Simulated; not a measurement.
# Al4Lu4Pb2, r2SCAN0: a self-consistent calculation at fixed positions

Program: an electronic-structure code (development build), plane waves with its own PAW datasets. The cell is a known structure type with other elements put in, at an estimated volume. It was generated, and needn't be a real material.

## Input

Lengths are in Å, energies in eV and positions fractional. Keys for the starting density, mixing and convergence are left out.

```yaml
crystal:
  lattice:
    - [7.749404, 0.0, 0.0]
    - [0.0, 7.749404, 0.0]
    - [0.0, 0.0, 3.586001]
  atoms:
    - { symbol: Al, position: [0.3717, 0.8717, 0.0] }
    - { symbol: Al, position: [0.1283, 0.3717, 0.0] }
    - { symbol: Al, position: [0.6283, 0.1283, 0.0] }
    - { symbol: Al, position: [0.8717, 0.6283, 0.0] }
    - { symbol: Lu, position: [0.1684, 0.6684, 0.5] }
    - { symbol: Lu, position: [0.3316, 0.1684, 0.5] }
    - { symbol: Lu, position: [0.8316, 0.3316, 0.5] }
    - { symbol: Lu, position: [0.6684, 0.8316, 0.5] }
    - { symbol: Pb, position: [0.0, 0.0, 0.0] }
    - { symbol: Pb, position: [0.5, 0.5, 0.0] }
kpoints:
  mp_grid: { grid: [1, 1, 3], shift: [0, 0, 0] }
magnetization:
  spin_polarized: false
scf:
  occupations: { method: fermi_dirac }
hamiltonian:
  pseudopotentials: { kind: paw }
  xc: r2scan0
basis:
  ecutwfc: 500
```

## Result

The hybrid ran on the mesh above. Its free energy and density were then corrected to a 3×3×5 mesh, by adding the change that an r2SCAN run showed between the two meshes.

- Free energy: -84956.7385 eV per cell, -8495.6738 eV per atom (its zero depends on the PAW datasets)
- Valence electrons: 140
- k-points at the start of the run: 2
- Spin: not polarised

Electrons near each atom are the smooth valence density's integral over a sphere (radii in Å: Al 1.40, Lu 1.40, Pb 1.40). The spheres may overlap, only waves up to 11 Å⁻¹ are summed, and the values aren't ionic charges.

| Atom | Electrons |
|---|---|
| Al 1 | 2.24 |
| Al 2 | 2.24 |
| Al 3 | 2.24 |
| Al 4 | 2.24 |
| Lu 5 | 22.91 |
| Lu 6 | 22.91 |
| Lu 7 | 22.91 |
| Lu 8 | 22.91 |
| Pb 9 | 12.14 |
| Pb 10 | 12.14 |

Long-wave Fourier components of the smooth valence density, as its integral over the cell times exp(-iG·r), in electrons:

| h k l | d, Å | Re | Im |
|---|---|---|---|
| 1 1 0 | 5.480 | -2.08 | 0.00 |
| 1 -1 0 | 5.480 | -2.08 | 0.00 |
| 0 2 0 | 3.875 | -21.9 | 0.00 |
| 2 0 0 | 3.875 | -21.9 | 0.00 |
| 0 0 1 | 3.586 | -53.7 | 0.00 |
| 1 2 0 | 3.466 | -52.6 | 0.00 |
| 1 -2 0 | 3.466 | 52.6 | 0.00 |
| 2 1 0 | 3.466 | 52.6 | 0.00 |
| 2 -1 0 | 3.466 | -52.6 | 0.00 |
| 1 1 1 | 3.001 | 30.6 | 0.00 |
| 1 1 -1 | 3.001 | 30.6 | 0.00 |
| 1 -1 1 | 3.001 | 30.6 | 0.00 |
| 1 -1 -1 | 3.001 | 30.6 | 0.00 |
| 2 2 0 | 2.740 | 31.5 | 0.00 |

This state isn't known to be the ground state.
